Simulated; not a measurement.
# Mn2As2Zn2SiI3, a composed functional: a self-consistent calculation at fixed positions

Program: an electronic-structure code (development build), plane waves with its own PAW datasets. The cell is a stack of two films. It was generated, and needn't be a real material.

## Input

Lengths are in Å, energies in eV and positions fractional. Keys for the starting density, mixing and convergence are left out.

```yaml
crystal:
  lattice:
    - [6.367911, 0.088277, -0.010807]
    - [-0.091927, -6.717479, 0.030488]
    - [-0.013884, -0.037614, 8.075572]
  atoms:
    - { symbol: Mn, position: [0.684537, 0.80471, 0.149685], spin: 1.0 }
    - { symbol: Mn, position: [0.427797, 0.10947, 0.152071], spin: 1.0 }
    - { symbol: As, position: [0.292245, 0.760674, 0.141293] }
    - { symbol: As, position: [0.831321, 0.132701, 0.134079] }
    - { symbol: Zn, position: [0.076422, 0.437169, 0.149877] }
    - { symbol: Si, position: [0.367933, 0.597129, 0.812791] }
    - { symbol: I, position: [0.423059, 0.08628, 0.802358] }
    - { symbol: I, position: [0.920806, 0.606474, 0.822177] }
    - { symbol: I, position: [0.420905, 0.63442, 0.473485] }
    - { symbol: Zn, position: [0.878032, 0.076056, 0.457333] }
kpoints:
  mp_grid: { grid: [3, 3, 3], shift: [0.5, 0.0, 0.5] }
magnetization:
  spin_polarized: true
scf:
  occupations: { method: fermi_dirac, width: 0.0398 }
  lower_state_search: "off"
hamiltonian:
  pseudopotentials: { kind: paw }
  xc: { exchange: { slater: 0.82, rpbe: 0.18 }, correlation: lyp }
basis:
  ecutwfc: 420
```

## Result

- Free energy: -46239.1159 eV per cell, -4623.9116 eV per atom (its zero depends on the PAW datasets)
- Valence electrons: 139
- Spin: collinear
- Total spin moment of the cell: about 7.7 μB

Electrons near each atom are the smooth valence density's integral over a sphere (radii in Å: Mn 1.40, As 1.40, Zn 1.40, Si 1.40, I 1.40). The spheres may overlap, only waves up to 11 Å⁻¹ are summed, and the values aren't ionic charges. The spin moments are the program's own, from other spheres that don't overlap.

| Atom | Electrons | Spin moment, μB |
|---|---|---|
| Mn 1 | 14.08 | 3.56 |
| Mn 2 | 14.04 | 3.70 |
| As 3 | 14.01 | -0.07 |
| As 4 | 14.02 | -0.13 |
| Zn 5 | 11.04 | 0.01 |
| Si 6 | 2.70 | -0.01 |
| I 7 | 15.00 | 0.02 |
| I 8 | 15.01 | 0.01 |
| I 9 | 15.02 | 0.01 |
| Zn 10 | 10.84 | -0.10 |

Long-wave Fourier components of the smooth valence density, as its integral over the cell times exp(-iG·r), in electrons:

| h k l | d, Å | Re | Im |
|---|---|---|---|
| 0 0 1 | 8.075 | 28.1 | -27.0 |
| 0 1 0 | 6.715 | 13.6 | 13.0 |
| 1 0 0 | 6.366 | -12.2 | -1.27 |
| 0 1 1 | 5.187 | 8.65 | -14.2 |
| 0 1 -1 | 5.140 | 6.63 | 10.5 |
| 1 0 -1 | 5.007 | 0.86 | -1.81 |
| 1 0 1 | 4.992 | 5.63 | 2.33 |
| 1 -1 0 | 4.685 | -24.5 | 20.3 |
| 1 1 0 | 4.558 | -12.8 | 3.50 |
| 1 -1 -1 | 4.068 | -58.4 | -19.0 |
| 0 0 2 | 4.038 | -13.0 | -27.5 |
| 1 -1 1 | 4.037 | 16.0 | -14.3 |
| 1 1 1 | 3.976 | -35.1 | -12.1 |
| 1 1 -1 | 3.963 | -31.9 | 19.6 |

This state isn't known to be the ground state.
